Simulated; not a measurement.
# Ca4Sn4Se4, r2SCAN with spin-orbit coupling: a self-consistent calculation at fixed positions

Program: an electronic-structure code (development build), plane waves with its own PAW datasets. The cell is a known structure type with other elements put in, at an estimated volume. It was generated, and needn't be a real material.

## Input

Lengths are in Å, energies in eV and positions fractional. Keys for the starting density, mixing and convergence are left out.

```yaml
crystal:
  lattice:
    - [6.592825, 0.0, 0.0]
    - [0.0, 6.592825, 0.0]
    - [0.0, 0.0, 6.592825]
  atoms:
    - { symbol: Ca, position: [0.9871, 0.9871, 0.9871] }
    - { symbol: Ca, position: [0.5129, 0.0129, 0.4871] }
    - { symbol: Ca, position: [0.4871, 0.5129, 0.0129] }
    - { symbol: Ca, position: [0.0129, 0.4871, 0.5129] }
    - { symbol: Sn, position: [0.6278, 0.6278, 0.6278] }
    - { symbol: Sn, position: [0.8722, 0.3722, 0.1278] }
    - { symbol: Sn, position: [0.1278, 0.8722, 0.3722] }
    - { symbol: Sn, position: [0.3722, 0.1278, 0.8722] }
    - { symbol: Se, position: [0.3784, 0.3784, 0.3784] }
    - { symbol: Se, position: [0.1216, 0.6216, 0.8784] }
    - { symbol: Se, position: [0.8784, 0.1216, 0.6216] }
    - { symbol: Se, position: [0.6216, 0.8784, 0.1216] }
kpoints:
  mp_grid: { grid: [3, 3, 3], shift: [0.5, 0.5, 0.5] }
magnetization:
  noncollinear: true
  spin_orbit: true
scf:
  occupations: { method: gaussian, width: 0.0309 }
hamiltonian:
  pseudopotentials: { kind: paw_fr }
  xc: r2scan
basis:
  ecutwfc: 500
```

## Result

- Free energy: -53300.2519 eV per cell, -4441.6877 eV per atom (its zero depends on the PAW datasets)
- Energy extrapolated to zero smearing: -53300.2519 eV per cell
- Valence electrons: 160
- k-points at the start of the run: 4
- Spin: spinor wavefunctions, with every site's spin moment under 0.01 μB

Electrons near each atom are the smooth valence density's integral over a sphere (radii in Å: Ca 1.40, Sn 1.40, Se 1.40). The spheres may overlap, only waves up to 11 Å⁻¹ are summed, and the values aren't ionic charges.

| Atom | Electrons |
|---|---|
| Ca 1 | 8.81 |
| Ca 2 | 8.81 |
| Ca 3 | 8.81 |
| Ca 4 | 8.81 |
| Sn 5 | 12.27 |
| Sn 6 | 12.27 |
| Sn 7 | 12.27 |
| Sn 8 | 12.27 |
| Se 9 | 15.17 |
| Se 10 | 15.17 |
| Se 11 | 15.17 |
| Se 12 | 15.17 |

Long-wave Fourier components of the smooth valence density, as its integral over the cell times exp(-iG·r), in electrons:

| h k l | d, Å | Re | Im |
|---|---|---|---|
| 0 1 1 | 4.662 | 0.00 | 7.73 |
| 0 1 -1 | 4.662 | 0.00 | 7.73 |
| 1 0 1 | 4.662 | 0.00 | 7.73 |
| 1 0 -1 | 4.662 | 0.00 | -7.73 |
| 1 1 0 | 4.662 | 0.00 | 7.73 |
| 1 -1 0 | 4.662 | 0.00 | 7.73 |
| 1 1 1 | 3.806 | -5.15 | 2.21 |
| 1 1 -1 | 3.806 | -5.15 | -2.21 |
| 1 -1 1 | 3.806 | -5.15 | -2.21 |
| 1 -1 -1 | 3.806 | -5.15 | 2.21 |
| 0 0 2 | 3.296 | 24.6 | 0.00 |
| 0 2 0 | 3.296 | 24.6 | 0.00 |
| 2 0 0 | 3.296 | 24.6 | 0.00 |
| 0 1 2 | 2.948 | 0.00 | -5.55 |

This state isn't known to be the ground state.
